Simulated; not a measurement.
# Bi2Fe2I2Se4, PBEsol +U: a self-consistent calculation at fixed positions

Program: an electronic-structure code (development build), plane waves with its own PAW datasets. The cell is a known structure type with other elements put in, then strained and with its atoms displaced. It was generated, and needn't be a real material.

## Input

Lengths are in Å, energies in eV and positions fractional. Keys for the starting density, mixing and convergence are left out.

```yaml
crystal:
  lattice:
    - [-0.061472, 4.1584, -0.089912]
    - [6.882361, -2.179349, -0.062995]
    - [0.318154, 0.216303, -10.076207]
  atoms:
    - { symbol: Bi, position: [0.271907, 0.560944, 0.321317] }
    - { symbol: Bi, position: [0.630245, 0.389113, 0.690167] }
    - { symbol: Fe, position: [0.02184, 0.99056, 0.503413], spin: 4.0 }
    - { symbol: Fe, position: [0.977027, 0.023046, 0.018096], spin: -4.0 }
    - { symbol: I, position: [0.328317, 0.706826, 0.902473] }
    - { symbol: I, position: [0.576423, 0.276763, 0.073216] }
    - { symbol: Se, position: [0.944967, 0.848856, 0.250741] }
    - { symbol: Se, position: [0.036752, 0.183061, 0.75517] }
    - { symbol: Se, position: [0.33759, 0.696662, 0.576345] }
    - { symbol: Se, position: [0.621722, 0.270727, 0.442983] }
kpoints:
  mp_grid: { grid: [5, 3, 2], shift: [0.5, 0.5, 0.5] }
magnetization:
  spin_polarized: true
scf:
  occupations: { method: fermi_dirac, width: 0.0633 }
hamiltonian:
  pseudopotentials: { kind: paw }
  xc: pbesol
  hubbard:
    projectors: all-electron-ortho-atomic
    sites:
      - { species: Fe, l: d, u_eff: 4.99 }
      - { species: Se, l: p, u_eff: 0.0 }
    v: [{ species: [Fe, Se], l: [d, p], v: 0.39, r_cut: 3.124 }]
basis:
  ecutwfc: 420
```

## Result

- Free energy: -69940.8234 eV per cell, -6994.0823 eV per atom (its zero depends on the PAW datasets)
- Energy extrapolated to zero smearing: -69940.8234 eV per cell
- Valence electrons: 160
- k-points at the start of the run: 15
- Spin: collinear
- Total spin moment of the cell: about 0.0 μB

Electrons near each atom are the smooth valence density's integral over a sphere (radii in Å: Bi 1.40, Fe 1.40, I 1.40, Se 1.40). The spheres may overlap, only waves up to 11 Å⁻¹ are summed, and the values aren't ionic charges. The spin moments are the program's own, from other spheres that don't overlap.

| Atom | Electrons | Spin moment, μB |
|---|---|---|
| Bi 1 | 12.64 | 0.00 |
| Bi 2 | 12.87 | 0.00 |
| Fe 3 | 14.70 | 3.65 |
| Fe 4 | 14.84 | -3.58 |
| I 5 | 15.05 | -0.02 |
| I 6 | 15.12 | -0.03 |
| Se 7 | 14.95 | 0.01 |
| Se 8 | 15.14 | 0.00 |
| Se 9 | 14.90 | 0.01 |
| Se 10 | 15.00 | 0.01 |

Long-wave Fourier components of the smooth valence density, as its integral over the cell times exp(-iG·r), in electrons:

| h k l | d, Å | Re | Im |
|---|---|---|---|
| 0 0 1 | 10.063 | -11.2 | 2.83 |
| 0 1 0 | 6.842 | 8.57 | -7.08 |
| 0 1 1 | 5.790 | 18.8 | -7.52 |
| 0 1 -1 | 5.535 | -1.30 | 2.46 |
| 0 0 2 | 5.031 | 15.6 | -1.74 |
| 0 1 2 | 4.150 | 7.82 | -7.69 |
| 1 -1 0 | 4.010 | 12.8 | 0.11 |
| 0 1 -2 | 3.963 | 27.8 | 0.72 |
| 1 0 0 | 3.941 | 8.77 | -8.32 |
| 1 -1 1 | 3.762 | -12.7 | -2.33 |
| 1 0 1 | 3.741 | 11.7 | -1.42 |
| 1 -1 -1 | 3.689 | 20.7 | 8.71 |
| 1 0 -1 | 3.602 | -5.40 | 6.36 |
| 0 2 0 | 3.421 | -21.1 | -3.45 |

This state isn't known to be the ground state.
